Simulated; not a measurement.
# P2Ag2K4, a composed functional: a self-consistent calculation at fixed positions

Program: an electronic-structure code (development build), plane waves with its own PAW datasets. The cell is a slab in vacuum. It was generated, and needn't be a real material.

## Input

Lengths are in Å, energies in eV and positions fractional. Keys for the starting density, mixing and convergence are left out.

```yaml
crystal:
  lattice:
    - [5.875836, 0.0, 0.0]
    - [-0.013792, -6.055587, 0.0]
    - [0.0, 0.0, 21.99810648]
  atoms:
    - { symbol: P, position: [0.270695, 0.738516, 0.3917285] }
    - { symbol: P, position: [0.909523, 0.220641, 0.5331453] }
    - { symbol: Ag, position: [0.713967, 0.952309, 0.61360311] }
    - { symbol: Ag, position: [0.713518, 0.471055, 0.60375532] }
    - { symbol: K, position: [0.779995, 0.739086, 0.46010448] }
    - { symbol: K, position: [0.422988, 0.230323, 0.47895026] }
    - { symbol: K, position: [0.002417, 0.231506, 0.38639689] }
    - { symbol: K, position: [0.189346, 0.726532, 0.55407646] }
kpoints:
  mp_grid: { grid: [3, 3, 1], shift: [0.0, 0.5, 0.0] }
magnetization:
  spin_polarized: false
scf:
  occupations: { method: fermi_dirac }
  lower_state_search: "off"
hamiltonian:
  pseudopotentials: { kind: paw }
  xc: { exchange: r2scan, correlation: pbe }
efield:
  axis: 3
  dipole_correction: true
basis:
  ecutwfc: 500
```

## Result

- Free energy: -22894.0874 eV per cell, -2861.7609 eV per atom (its zero depends on the PAW datasets)
- Energy extrapolated to zero smearing: -22893.9505 eV per cell
- Valence electrons: 84
- k-points at the start of the run: 5
- Spin: not polarised

Electrons near each atom are the smooth valence density's integral over a sphere (radii in Å: P 1.39, Ag 1.40, K 1.40). The spheres may overlap, only waves up to 11 Å⁻¹ are summed, and the values aren't ionic charges.

| Atom | Electrons |
|---|---|
| P 1 | 4.11 |
| P 2 | 4.37 |
| Ag 3 | 17.94 |
| Ag 4 | 18.00 |
| K 5 | 7.86 |
| K 6 | 7.86 |
| K 7 | 7.83 |
| K 8 | 7.84 |

Long-wave Fourier components of the smooth valence density, as the integral over the cell of the density times exp(-iG·r), in electrons:

| h k l | d, Å | Re | Im |
|---|---|---|---|
| 0 0 1 | 21.998 | -70.3 | 15.4 |
| 0 0 2 | 10.999 | 36.2 | -23.8 |
| 0 0 3 | 7.333 | 1.60 | 21.4 |
| 0 1 0 | 6.056 | 0.12 | 2.30 |
| 1 0 0 | 5.876 | 0.20 | 27.8 |
| 0 1 1 | 5.838 | -3.72 | -2.03 |
| 0 1 -1 | 5.838 | 4.68 | -1.86 |
| 1 0 1 | 5.677 | -20.2 | -28.4 |
| 1 0 -1 | 5.677 | 20.2 | -14.3 |
| 0 0 4 | 5.500 | -26.5 | -9.77 |
| 0 1 2 | 5.305 | 4.64 | 1.99 |
| 0 1 -2 | 5.305 | -8.02 | 0.08 |
| 1 0 2 | 5.183 | 29.0 | 15.2 |
| 1 0 -2 | 5.183 | -29.9 | -4.32 |

This state isn't known to be the ground state.
